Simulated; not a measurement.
# In4W6, revPBE: a self-consistent calculation at fixed positions

Program: an electronic-structure code (development build), plane waves with its own PAW datasets. The cell is a known structure type with other elements put in, at an estimated volume. It was generated, and needn't be a real material.

## Input

Lengths are in Å, energies in eV and positions fractional. Keys for the starting density, mixing and convergence are left out.

```yaml
crystal:
  lattice:
    - [3.02581766, 5.24086856, 0.0]
    - [-3.02581766, 5.24086856, 0.0]
    - [0.0, -3.49391204, 5.33438374]
  atoms:
    - { symbol: In, position: [0.35731, 0.35731, 0.07193] }
    - { symbol: In, position: [0.14269, 0.14269, 0.42807] }
    - { symbol: In, position: [0.64269, 0.64269, 0.92807] }
    - { symbol: In, position: [0.85731, 0.85731, 0.57193] }
    - { symbol: W, position: [0.548, 0.952, 0.75] }
    - { symbol: W, position: [0.25, 0.548, 0.75] }
    - { symbol: W, position: [0.952, 0.25, 0.75] }
    - { symbol: W, position: [0.452, 0.048, 0.25] }
    - { symbol: W, position: [0.75, 0.452, 0.25] }
    - { symbol: W, position: [0.048, 0.75, 0.25] }
kpoints:
  mp_grid: { grid: [4, 4, 4], shift: [0.0, 0.0, 0.0] }
magnetization:
  spin_polarized: false
scf:
  occupations: { method: fermi_dirac }
  lower_state_search: "off"
hamiltonian:
  pseudopotentials: { kind: paw }
  xc: revpbe
basis:
  ecutwfc: 420
```

## Result

- Free energy: -84744.2903 eV per cell, -8474.4290 eV per atom (its zero depends on the PAW datasets)
- Energy extrapolated to zero smearing: -84744.1513 eV per cell
- Valence electrons: 136
- k-points at the start of the run: 13
- Spin: not polarised

Electrons near each atom are the smooth valence density's integral over a sphere (radii in Å: In 1.40, W 1.40). The spheres may overlap, only waves up to 11 Å⁻¹ are summed, and the values aren't ionic charges.

| Atom | Electrons |
|---|---|
| In 1 | 12.93 |
| In 2 | 12.93 |
| In 3 | 12.93 |
| In 4 | 12.93 |
| W 5 | 12.79 |
| W 6 | 12.79 |
| W 7 | 12.79 |
| W 8 | 12.79 |
| W 9 | 12.79 |
| W 10 | 12.79 |

Long-wave Fourier components of the smooth valence density, as its integral over the cell times exp(-iG·r), in electrons:

| h k l | d, Å | Re | Im |
|---|---|---|---|
| 0 1 -1 | 4.384 | -16.9 | 0.00 |
| 1 0 -1 | 4.384 | -16.9 | 0.00 |
| 1 1 0 | 4.384 | -16.9 | 0.00 |
| 0 1 1 | 3.180 | -22.2 | 0.00 |
| 1 0 1 | 3.180 | -22.2 | 0.00 |
| 1 1 -2 | 3.180 | -22.2 | 0.00 |
| 1 -1 0 | 3.026 | 9.47 | 0.00 |
| 1 2 -1 | 3.026 | 9.47 | 0.00 |
| 2 1 -1 | 3.026 | 9.47 | 0.00 |
| 0 0 2 | 2.667 | -21.2 | 0.00 |
| 1 2 -2 | 2.632 | 30.7 | 0.00 |
| 1 -1 1 | 2.632 | -30.7 | 0.00 |
| 1 -1 -1 | 2.632 | 30.7 | 0.00 |
| 2 1 -2 | 2.632 | -30.7 | 0.00 |

This state isn't known to be the ground state.
